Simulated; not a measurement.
# ErTaSr2O6, PBE: a self-consistent calculation at fixed positions

Program: an electronic-structure code (development build), plane waves with its own PAW datasets. The cell is a known structure type with other elements put in, at an estimated volume. It was generated, and needn't be a real material.

## Input

Lengths are in Å, energies in eV and positions fractional. Keys for the starting density, mixing and convergence are left out.

```yaml
crystal:
  lattice:
    - [0.0, 4.24942347, 4.24942347]
    - [4.24942347, 0.0, 4.24942347]
    - [4.24942347, 4.24942347, 0.0]
  atoms:
    - { symbol: Er, position: [0.0, 0.0, 0.0], spin: 3.0 }
    - { symbol: Ta, position: [0.5, 0.5, 0.5] }
    - { symbol: Sr, position: [0.25, 0.25, 0.25] }
    - { symbol: Sr, position: [0.75, 0.75, 0.75] }
    - { symbol: O, position: [0.734149411, 0.265850589, 0.265850589] }
    - { symbol: O, position: [0.265850589, 0.734149411, 0.734149411] }
    - { symbol: O, position: [0.265850589, 0.734149411, 0.265850589] }
    - { symbol: O, position: [0.734149411, 0.265850589, 0.734149411] }
    - { symbol: O, position: [0.265850589, 0.265850589, 0.734149411] }
    - { symbol: O, position: [0.734149411, 0.734149411, 0.265850589] }
kpoints:
  mp_grid: { grid: [4, 4, 4], shift: [0.0, 0.0, 0.0] }
magnetization:
  spin_polarized: true
scf:
  occupations: { method: fermi_dirac }
hamiltonian:
  pseudopotentials: { kind: paw }
  xc: pbe
basis:
  ecutwfc: 420
```

## Result

- Free energy: -32528.0565 eV per cell, -3252.8057 eV per atom (its zero depends on the PAW datasets)
- Energy extrapolated to zero smearing: -32528.0508 eV per cell
- Valence electrons: 91
- k-points at the start of the run: 36 (the crystal's symmetry wasn't imposed)
- Spin: collinear
- Total spin moment of the cell: about 3.0 μB

Electrons near each atom are the smooth valence density's integral over a sphere (radii in Å: Er 1.40, Ta 1.40, Sr 1.40, O 0.95). The spheres may overlap, only waves up to 11 Å⁻¹ are summed, and the values aren't ionic charges. The spin moments are the program's own, from other spheres that don't overlap.

| Atom | Electrons | Spin moment, μB |
|---|---|---|
| Er 1 | 20.08 | 2.88 |
| Ta 2 | 11.91 | 0.00 |
| Sr 3 | 7.92 | 0.00 |
| Sr 4 | 7.92 | 0.00 |
| O 5 | 5.71 | 0.01 |
| O 6 | 5.71 | 0.01 |
| O 7 | 5.71 | 0.01 |
| O 8 | 5.71 | 0.01 |
| O 9 | 5.71 | 0.01 |
| O 10 | 5.71 | 0.01 |

Long-wave Fourier components of the smooth valence density, as the integral over the cell of the density times exp(-iG·r), in electrons:

| h k l | d, Å | Re | Im |
|---|---|---|---|
| 0 0 1 | 4.907 | 5.36 | 0.00 |
| 0 1 0 | 4.907 | 5.35 | 0.00 |
| 1 0 0 | 4.907 | 5.36 | 0.00 |
| 1 1 1 | 4.907 | 5.36 | 0.00 |
| 0 1 1 | 4.249 | 24.1 | 0.00 |
| 1 0 1 | 4.249 | 24.1 | 0.00 |
| 1 1 0 | 4.249 | 24.1 | 0.00 |
| 0 1 -1 | 3.005 | 21.3 | 0.00 |
| 1 0 -1 | 3.005 | 21.3 | 0.00 |
| 1 1 2 | 3.005 | 21.3 | 0.00 |
| 1 2 1 | 3.005 | 21.3 | 0.00 |
| 1 -1 0 | 3.005 | 21.3 | 0.00 |
| 2 1 1 | 3.005 | 21.3 | 0.00 |
| 0 1 2 | 2.562 | 8.41 | 0.00 |

This state isn't known to be the ground state. An open f shell has many self-consistent states, and a run often ends in a higher one.
